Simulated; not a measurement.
# Si4Nb4Ir4, a composed functional: a self-consistent calculation at fixed positions

Program: an electronic-structure code (development build), plane waves with its own PAW datasets. The cell is strained, with displaced atoms. It was generated, and needn't be a real material.

## Input

Lengths are in Å, energies in eV and positions fractional. Keys for the starting density, mixing and convergence are left out.

```yaml
crystal:
  lattice:
    - [6.440777, 0.196798, -0.025067]
    - [0.116458, 3.749917, 0.111062]
    - [-0.028446, 0.212976, 7.070608]
  atoms:
    - { symbol: Si, position: [0.76021, 0.313542, 0.378369] }
    - { symbol: Si, position: [0.78795, 0.719812, 0.865082] }
    - { symbol: Si, position: [0.247934, 0.305761, 0.123875] }
    - { symbol: Si, position: [0.296745, 0.780089, 0.609503] }
    - { symbol: Nb, position: [0.975864, 0.244784, 0.665746] }
    - { symbol: Nb, position: [0.513084, 0.68591, 0.194103] }
    - { symbol: Nb, position: [0.455353, 0.264305, 0.805239] }
    - { symbol: Nb, position: [0.01223, 0.73613, 0.309622] }
    - { symbol: Ir, position: [0.350127, 0.248175, 0.445216] }
    - { symbol: Ir, position: [0.155821, 0.787666, 0.936923] }
    - { symbol: Ir, position: [0.852301, 0.276452, 0.049966] }
    - { symbol: Ir, position: [0.649154, 0.773444, 0.568266] }
kpoints:
  mp_grid: { grid: [3, 5, 3], shift: [0.0, 0.0, 0.5] }
magnetization:
  spin_polarized: false
scf:
  occupations: { method: fermi_dirac }
  lower_state_search: "off"
hamiltonian:
  pseudopotentials: { kind: paw }
  xc: { exchange: { pbe: 0.2, slater: 0.8 }, correlation: pbe }
basis:
  ecutwfc: 420
```

## Result

- Free energy: -66716.0492 eV per cell, -5559.6708 eV per atom (its zero depends on the PAW datasets)
- Energy extrapolated to zero smearing: -66715.9640 eV per cell
- Valence electrons: 136
- k-points at the start of the run: 23
- Spin: not polarised

Electrons near each atom are the smooth valence density's integral over a sphere (radii in Å: Si 1.40, Nb 1.40, Ir 1.40). The spheres may overlap, only waves up to 11 Å⁻¹ are summed, and the values aren't ionic charges.

| Atom | Electrons |
|---|---|
| Si 1 | 4.50 |
| Si 2 | 4.72 |
| Si 3 | 4.50 |
| Si 4 | 4.91 |
| Nb 5 | 11.55 |
| Nb 6 | 11.61 |
| Nb 7 | 11.55 |
| Nb 8 | 11.56 |
| Ir 9 | 16.71 |
| Ir 10 | 16.48 |
| Ir 11 | 16.52 |
| Ir 12 | 16.62 |

Long-wave Fourier components of the smooth valence density, as the integral over the cell of the density times exp(-iG·r), in electrons:

| h k l | d, Å | Re | Im |
|---|---|---|---|
| 0 0 1 | 7.061 | -2.16 | 1.61 |
| 1 0 0 | 6.431 | 0.05 | -1.77 |
| 1 0 -1 | 4.780 | 14.8 | -0.12 |
| 1 0 1 | 4.730 | 15.7 | -1.70 |
| 0 1 0 | 3.740 | -3.21 | -0.78 |
| 0 0 2 | 3.530 | 11.9 | -1.56 |
| 0 1 1 | 3.390 | 5.27 | 6.80 |
| 1 1 0 | 3.323 | 1.23 | -3.35 |
| 0 1 -1 | 3.225 | -9.89 | -5.02 |
| 2 0 0 | 3.216 | 9.12 | 5.68 |
| 1 -1 0 | 3.149 | 3.20 | -2.51 |
| 1 0 -2 | 3.109 | -18.3 | -0.68 |
| 1 0 2 | 3.081 | 22.8 | 1.17 |
| 1 1 1 | 3.064 | 28.4 | -4.53 |

This state isn't known to be the ground state.
